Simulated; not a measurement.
# F4S4Hg6, r2SCAN: a self-consistent calculation at fixed positions

Program: an electronic-structure code (development build), plane waves with its own PAW datasets. The cell is strained, with displaced atoms. It was generated, and needn't be a real material.

## Input

Lengths are in Å, energies in eV and positions fractional. Keys for the starting density, mixing and convergence are left out.

```yaml
crystal:
  lattice:
    - [-4.148037, 4.135143, 4.13535]
    - [4.118027, -4.125426, 4.095624]
    - [4.123654, 4.101044, -4.125634]
  atoms:
    - { symbol: F, position: [0.075552, 0.082564, 0.08001] }
    - { symbol: F, position: [0.494309, 0.991463, 0.399546] }
    - { symbol: F, position: [0.41269, 0.498988, 0.013611] }
    - { symbol: F, position: [0.009463, 0.433784, 0.504197] }
    - { symbol: S, position: [0.585301, 0.572518, 0.583988] }
    - { symbol: S, position: [0.498118, 0.000406, 0.921304] }
    - { symbol: S, position: [0.9351, 0.49716, 0.00808] }
    - { symbol: S, position: [0.002152, 0.927539, 0.491518] }
    - { symbol: Hg, position: [0.252211, 0.576233, 0.33604] }
    - { symbol: Hg, position: [0.758661, 0.92766, 0.186666] }
    - { symbol: Hg, position: [0.322903, 0.242786, 0.569593] }
    - { symbol: Hg, position: [0.175659, 0.756511, 0.925694] }
    - { symbol: Hg, position: [0.569348, 0.338034, 0.254828] }
    - { symbol: Hg, position: [0.921948, 0.178719, 0.770285] }
kpoints:
  mp_grid: { grid: [3, 3, 3], shift: [0.0, 0.0, 0.0] }
magnetization:
  spin_polarized: false
scf:
  occupations: { method: tetrahedron }
  lower_state_search: "off"
hamiltonian:
  pseudopotentials: { kind: paw }
  xc: r2scan
basis:
  ecutwfc: 500
```

## Result

- Free energy: -89829.7450 eV per cell, -6416.4104 eV per atom (its zero depends on the PAW datasets)
- Valence electrons: 172
- k-points at the start of the run: 14
- Spin: not polarised

Electrons near each atom are the smooth valence density's integral over a sphere (radii in Å: F 0.96, S 1.32, Hg 1.40). The spheres may overlap, only waves up to 11 Å⁻¹ are summed, and the values aren't ionic charges.

| Atom | Electrons |
|---|---|
| F 1 | 6.66 |
| F 2 | 6.65 |
| F 3 | 6.65 |
| F 4 | 6.65 |
| S 5 | 5.41 |
| S 6 | 5.32 |
| S 7 | 5.46 |
| S 8 | 5.44 |
| Hg 9 | 18.54 |
| Hg 10 | 18.57 |
| Hg 11 | 18.58 |
| Hg 12 | 18.52 |
| Hg 13 | 18.55 |
| Hg 14 | 18.55 |

Long-wave Fourier components of the smooth valence density, as its integral over the cell times exp(-iG·r), in electrons:

| h k l | d, Å | Re | Im |
|---|---|---|---|
| 1 0 -1 | 5.845 | 3.13 | -16.5 |
| 1 -1 0 | 5.843 | 1.55 | 16.4 |
| 1 0 0 | 5.829 | 0.91 | -18.5 |
| 0 1 -1 | 5.815 | 1.21 | 14.1 |
| 0 0 1 | 5.809 | -0.24 | -19.2 |
| 0 1 0 | 5.803 | -0.26 | -16.4 |
| 1 -1 -1 | 4.121 | -10.5 | 5.17 |
| 1 -1 1 | 4.118 | -9.31 | -2.01 |
| 1 1 -1 | 4.115 | -8.18 | -1.66 |
| 2 -1 -1 | 3.380 | -19.6 | 28.8 |
| 2 -1 0 | 3.376 | -19.7 | 31.4 |
| 2 0 -1 | 3.375 | 18.0 | -23.8 |
| 1 0 -2 | 3.364 | -14.2 | -34.4 |
| 1 1 -2 | 3.364 | -17.3 | -30.4 |

This state isn't known to be the ground state.
